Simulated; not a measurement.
# B10Ag5Ni2O4H4, PBE: a self-consistent calculation at fixed positions

Program: an electronic-structure code (development build), plane waves with its own PAW datasets. The cell is a stack of two films. It was generated, and needn't be a real material.

## Input

Lengths are in Å, energies in eV and positions fractional. Keys for the starting density, mixing and convergence are left out.

```yaml
crystal:
  lattice:
    - [2.934095, -0.041238, 0.001508]
    - [-1.431332, -2.602795, -0.002595]
    - [0.012512, 0.017634, 24.526431]
  atoms:
    - { symbol: B, position: [0.975484, 0.488434, 0.091062] }
    - { symbol: B, position: [0.99468, 0.459391, 0.211384] }
    - { symbol: B, position: [0.04947, 0.510928, 0.336543] }
    - { symbol: B, position: [0.996193, 0.480254, 0.455827] }
    - { symbol: B, position: [0.000371, 0.502241, 0.57904] }
    - { symbol: B, position: [0.687514, 0.85029, 0.093044] }
    - { symbol: B, position: [0.667285, 0.818462, 0.21189] }
    - { symbol: B, position: [0.666404, 0.830951, 0.335396] }
    - { symbol: B, position: [0.694699, 0.82018, 0.461224] }
    - { symbol: B, position: [0.663704, 0.866698, 0.581901] }
    - { symbol: Ag, position: [0.335844, 0.168216, 0.03491] }
    - { symbol: Ag, position: [0.298126, 0.129989, 0.149035] }
    - { symbol: Ag, position: [0.342776, 0.141298, 0.273109] }
    - { symbol: Ag, position: [0.343824, 0.163141, 0.395377] }
    - { symbol: Ag, position: [0.361214, 0.12793, 0.521935] }
    - { symbol: Ni, position: [0.95899, 0.891832, 0.791268] }
    - { symbol: Ni, position: [0.91476, 0.844495, 0.975158] }
    - { symbol: O, position: [0.605705, 0.19836, 0.63699] }
    - { symbol: O, position: [0.570035, 0.181129, 0.831696] }
    - { symbol: O, position: [0.213544, 0.514019, 0.745185] }
    - { symbol: O, position: [0.271789, 0.550709, 0.935599] }
    - { symbol: H, position: [0.614926, 0.198781, 0.683444] }
    - { symbol: H, position: [0.60691, 0.204713, 0.869487] }
    - { symbol: H, position: [0.264081, 0.540629, 0.702943] }
    - { symbol: H, position: [0.239393, 0.498755, 0.891404] }
kpoints:
  mp_grid: { grid: [7, 7, 1], shift: [0.0, 0.5, 0.5] }
magnetization:
  spin_polarized: false
scf:
  occupations: { method: fermi_dirac, width: 0.078 }
  lower_state_search: "off"
hamiltonian:
  pseudopotentials: { kind: paw }
  xc: pbe
basis:
  ecutwfc: 420
```

## Result

- Free energy: -53494.4517 eV per cell, -2139.7781 eV per atom (its zero depends on the PAW datasets)
- Energy extrapolated to zero smearing: -53494.3288 eV per cell
- Valence electrons: 189
- k-points at the start of the run: 25
- Spin: not polarised

Electrons near each atom are the smooth valence density's integral over a sphere (radii in Å: B 1.15, Ag 1.40, Ni 1.38, O 0.95, H 0.66). The spheres may overlap, only waves up to 11 Å⁻¹ are summed, and the values aren't ionic charges.

| Atom | Electrons |
|---|---|
| B 1 | 3.84 |
| B 2 | 3.67 |
| B 3 | 3.71 |
| B 4 | 3.63 |
| B 5 | 3.54 |
| B 6 | 3.86 |
| B 7 | 3.67 |
| B 8 | 3.71 |
| B 9 | 3.63 |
| B 10 | 3.59 |
| Ag 11 | 19.59 |
| Ag 12 | 19.11 |
| Ag 13 | 18.92 |
| Ag 14 | 18.97 |
| Ag 15 | 19.03 |
| Ni 16 | 18.12 |
| Ni 17 | 19.32 |
| O 18 | 5.70 |
| O 19 | 5.92 |
| O 20 | 5.78 |
| O 21 | 5.78 |
| H 22 | 0.71 |
| H 23 | 1.16 |
| H 24 | 0.88 |
| H 25 | 0.80 |

Long-wave Fourier components of the smooth valence density, as its integral over the cell times exp(-iG·r), in electrons:

| h k l | d, Å | Re | Im |
|---|---|---|---|
| 0 0 1 | 24.526 | 13.0 | -18.3 |
| 0 0 2 | 12.263 | 12.9 | 5.73 |
| 0 0 3 | 8.175 | -2.34 | -11.2 |
| 0 0 4 | 6.132 | 25.8 | -17.0 |
| 0 0 5 | 4.905 | 26.2 | 17.0 |
| 0 0 6 | 4.088 | 9.18 | 17.4 |
| 0 0 7 | 3.504 | 3.34 | 25.9 |
| 0 0 8 | 3.066 | 12.6 | -41.9 |
| 0 0 9 | 2.725 | -25.6 | -0.06 |
| 0 1 0 | 2.623 | 42.9 | -28.3 |
| 0 1 -1 | 2.608 | 26.9 | 23.7 |
| 0 1 1 | 2.607 | -20.4 | 6.73 |
| 1 0 0 | 2.591 | -9.65 | -36.9 |
| 1 0 1 | 2.577 | -5.90 | 22.9 |

This state isn't known to be the ground state.
